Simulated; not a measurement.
# F2Ba2O2Pd, r2SCAN: a self-consistent calculation at fixed positions

Program: an electronic-structure code (development build), plane waves with its own PAW datasets. The cell matches entry 7117865 of the Crystallography Open Database, at 0.973 times its volume per atom.

## Input

Lengths are in Å, energies in eV and positions fractional. Keys for the starting density, mixing and convergence are left out.

```yaml
crystal:
  lattice:
    - [-2.05084263, 2.05084263, 6.95829038]
    - [2.05084263, -2.05084263, 6.95829038]
    - [2.05084263, 2.05084263, -6.95829038]
  atoms:
    - { symbol: F, position: [0.75, 0.25, 0.5] }
    - { symbol: F, position: [0.25, 0.75, 0.5] }
    - { symbol: Ba, position: [0.3652, 0.3652, 0.0] }
    - { symbol: Ba, position: [0.6348, 0.6348, 0.0] }
    - { symbol: O, position: [0.5, 0.0, 0.5] }
    - { symbol: O, position: [0.0, 0.5, 0.5] }
    - { symbol: Pd, position: [0.0, 0.0, 0.0] }
kpoints:
  mp_grid: { grid: [5, 5, 6], shift: [0.0, 0.0, 0.0] }
magnetization:
  spin_polarized: false
scf:
  occupations: { method: fermi_dirac, width: 0.0138 }
  lower_state_search: "off"
hamiltonian:
  pseudopotentials: { kind: paw }
  xc: r2scan
basis:
  ecutwfc: 500
```

## Result

- Free energy: -21679.6803 eV per cell, -3097.0972 eV per atom (its zero depends on the PAW datasets)
- Energy extrapolated to zero smearing: -21679.6791 eV per cell
- Valence electrons: 64
- k-points at the start of the run: 48
- Spin: not polarised

Electrons near each atom are the smooth valence density's integral over a sphere (radii in Å: F 0.96, Ba 1.40, O 0.95, Pd 1.40). The spheres may overlap, only waves up to 11 Å⁻¹ are summed, and the values aren't ionic charges.

| Atom | Electrons |
|---|---|
| F 1 | 6.75 |
| F 2 | 6.75 |
| Ba 3 | 7.42 |
| Ba 4 | 7.42 |
| O 5 | 5.68 |
| O 6 | 5.68 |
| Pd 7 | 17.46 |

Long-wave Fourier components of the smooth valence density, as its integral over the cell times exp(-iG·r), in electrons:

| h k l | d, Å | Re | Im |
|---|---|---|---|
| 1 1 -1 | 6.958 | 12.5 | 0.00 |
| 0 1 0 | 3.934 | 6.80 | 0.00 |
| 0 1 -1 | 3.934 | 6.80 | 0.00 |
| 1 0 0 | 3.934 | 6.80 | 0.00 |
| 1 0 -1 | 3.934 | 6.80 | 0.00 |
| 2 2 -2 | 3.479 | 26.0 | 0.00 |
| 1 2 -2 | 3.073 | 17.7 | 0.00 |
| 1 2 -1 | 3.073 | 17.7 | 0.00 |
| 2 1 -2 | 3.073 | 17.7 | 0.00 |
| 2 1 -1 | 3.073 | 17.7 | 0.00 |
| 0 0 1 | 2.900 | -2.01 | 0.00 |
| 1 -1 0 | 2.900 | -2.01 | 0.00 |
| 0 2 -1 | 2.677 | 11.9 | 0.00 |
| 1 1 0 | 2.677 | 11.9 | 0.00 |

This state isn't known to be the ground state.
